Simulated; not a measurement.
# NdBaCo2O5, a composed functional: a self-consistent calculation at fixed positions

Program: an electronic-structure code (development build), plane waves with its own PAW datasets. The cell is a known structure type with other elements put in, at an estimated volume. It was generated, and needn't be a real material.

## Input

Lengths are in Å, energies in eV and positions fractional. Keys for the starting density, mixing and convergence are left out.

```yaml
crystal:
  lattice:
    - [4.004071, 0.0, 0.0]
    - [0.0, 3.999215, 0.0]
    - [0.0, 0.0, 7.725552]
  atoms:
    - { symbol: Nd, position: [0.0, 0.0, 0.5] }
    - { symbol: Ba, position: [0.0, 0.0, 0.0] }
    - { symbol: Co, position: [0.5, 0.5, 0.2578] }
    - { symbol: Co, position: [0.5, 0.5, 0.7422] }
    - { symbol: O, position: [0.5, 0.5, 0.0] }
    - { symbol: O, position: [0.5, 0.0, 0.3048] }
    - { symbol: O, position: [0.5, 0.0, 0.6952] }
    - { symbol: O, position: [0.0, 0.5, 0.3047] }
    - { symbol: O, position: [0.0, 0.5, 0.6953] }
kpoints:
  mp_grid: { grid: [5, 5, 3], shift: [0.5, 0.5, 0.5] }
magnetization:
  spin_polarized: false
scf:
  occupations: { method: fermi_dirac }
  lower_state_search: "off"
hamiltonian:
  pseudopotentials: { kind: paw }
  xc:
    exchange: { pbe: { weight: 1.0, kappa: 1.083, mu: 0.2146 } }
    correlation: pbesol
basis:
  ecutwfc: 420
```

## Result

- Free energy: -26415.2509 eV per cell, -2935.0279 eV per atom (its zero depends on the PAW datasets)
- Energy extrapolated to zero smearing: -26414.8966 eV per cell
- Valence electrons: 88
- k-points at the start of the run: 18
- Spin: not polarised

Electrons near each atom are the smooth valence density's integral over a sphere (radii in Å: Nd 1.40, Ba 1.40, Co 1.39, O 0.95). The spheres may overlap, only waves up to 11 Å⁻¹ are summed, and the values aren't ionic charges.

| Atom | Electrons |
|---|---|
| Nd 1 | 11.44 |
| Ba 2 | 7.35 |
| Co 3 | 16.79 |
| Co 4 | 16.79 |
| O 5 | 5.61 |
| O 6 | 5.62 |
| O 7 | 5.62 |
| O 8 | 5.62 |
| O 9 | 5.62 |

Long-wave Fourier components of the smooth valence density, as the integral over the cell of the density times exp(-iG·r), in electrons:

| h k l | d, Å | Re | Im |
|---|---|---|---|
| 0 0 1 | 7.726 | -7.48 | 0.00 |
| 1 0 0 | 4.004 | -19.3 | 0.00 |
| 0 1 0 | 3.999 | -19.3 | 0.00 |
| 0 0 2 | 3.863 | -24.7 | 0.00 |
| 1 0 1 | 3.555 | -7.03 | 0.00 |
| 1 0 -1 | 3.555 | -7.03 | 0.00 |
| 0 1 1 | 3.552 | -7.04 | 0.00 |
| 0 1 -1 | 3.552 | -7.04 | 0.00 |
| 1 1 0 | 2.830 | 20.4 | 0.00 |
| 1 -1 0 | 2.830 | 20.4 | 0.00 |
| 1 0 2 | 2.780 | 28.5 | 0.00 |
| 1 0 -2 | 2.780 | 28.5 | 0.00 |
| 0 1 2 | 2.778 | 28.5 | 0.00 |
| 0 1 -2 | 2.778 | 28.5 | 0.00 |

This state isn't known to be the ground state. Spin polarisation was switched off, and a magnetic state may lie much lower.
